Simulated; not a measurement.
# Sm3Mg3Pt3, r2SCAN: a self-consistent calculation at fixed positions

Program: an electronic-structure code (development build), plane waves with its own PAW datasets. The cell is a crystal's, with a point defect. It was generated, and needn't be a real material.

## Input

Lengths are in Å, energies in eV and positions fractional. Keys for the starting density, mixing and convergence are left out.

```yaml
crystal:
  lattice:
    - [3.732318, 6.608647, -0.023282]
    - [-3.850229, 6.676723, -0.045249]
    - [0.012101, -0.021796, 4.081261]
  atoms:
    - { symbol: Sm, position: [0.401827, 0.598923, 0.004992], spin: 5.0 }
    - { symbol: Mg, position: [0.574965, 0.996988, 0.986443] }
    - { symbol: Sm, position: [0.007273, 0.426713, 0.965378], spin: 5.0 }
    - { symbol: Pt, position: [0.005853, 0.985677, 0.014397] }
    - { symbol: Mg, position: [0.766005, 0.223733, 0.475717] }
    - { symbol: Sm, position: [0.253298, 0.002442, 0.492903], spin: 5.0 }
    - { symbol: Mg, position: [0.999771, 0.739986, 0.490953] }
    - { symbol: Pt, position: [0.324358, 0.321758, 0.533963] }
    - { symbol: Pt, position: [0.67473, 0.653815, 0.503131] }
kpoints:
  mp_grid: { grid: [3, 3, 5], shift: [0.5, 0.0, 0.0] }
magnetization:
  spin_polarized: true
scf:
  occupations: { method: fermi_dirac, width: 0.0703 }
hamiltonian:
  pseudopotentials: { kind: paw }
  xc: r2scan
basis:
  ecutwfc: 500
```

## Result

- Free energy: -68170.6516 eV per cell, -7574.5168 eV per atom (its zero depends on the PAW datasets)
- Energy extrapolated to zero smearing: -68170.5660 eV per cell
- Valence electrons: 132
- k-points at the start of the run: 23
- Spin: collinear
- Total spin moment of the cell: about 17.7 μB

Electrons near each atom are the smooth valence density's integral over a sphere (radii in Å: Sm 1.40, Mg 1.40, Pt 1.40). The spheres may overlap, only waves up to 11 Å⁻¹ are summed, and the values aren't ionic charges. The spin moments are the program's own, from other spheres that don't overlap.

| Atom | Electrons | Spin moment, μB |
|---|---|---|
| Sm 1 | 13.75 | 5.60 |
| Mg 2 | 8.80 | 0.02 |
| Sm 3 | 13.80 | 5.49 |
| Pt 4 | 17.12 | -0.05 |
| Mg 5 | 8.97 | 0.01 |
| Sm 6 | 13.95 | 5.48 |
| Mg 7 | 9.03 | 0.02 |
| Pt 8 | 17.06 | -0.05 |
| Pt 9 | 17.02 | -0.04 |

Long-wave Fourier components of the smooth valence density, as the integral over the cell of the density times exp(-iG·r), in electrons:

| h k l | d, Å | Re | Im |
|---|---|---|---|
| 1 1 0 | 6.642 | -0.37 | -6.28 |
| 0 1 0 | 6.636 | 0.15 | 2.18 |
| 1 0 0 | 6.535 | 5.66 | -9.73 |
| 0 0 1 | 4.081 | -10.6 | 2.51 |
| 1 2 0 | 3.853 | 23.7 | 4.44 |
| 2 1 0 | 3.794 | 14.7 | 2.49 |
| 1 -1 0 | 3.791 | 18.4 | -1.15 |
| 1 1 -1 | 3.493 | 14.4 | 9.99 |
| 0 1 -1 | 3.492 | 2.01 | 7.44 |
| 1 0 -1 | 3.462 | 7.67 | 0.18 |
| 1 0 1 | 3.461 | 12.5 | -2.19 |
| 1 1 1 | 3.461 | 11.9 | -3.67 |
| 0 1 1 | 3.461 | 7.37 | -0.65 |
| 2 2 0 | 3.321 | 13.2 | 1.42 |

This state isn't known to be the ground state. An open f shell has many self-consistent states, and a run often ends in a higher one.
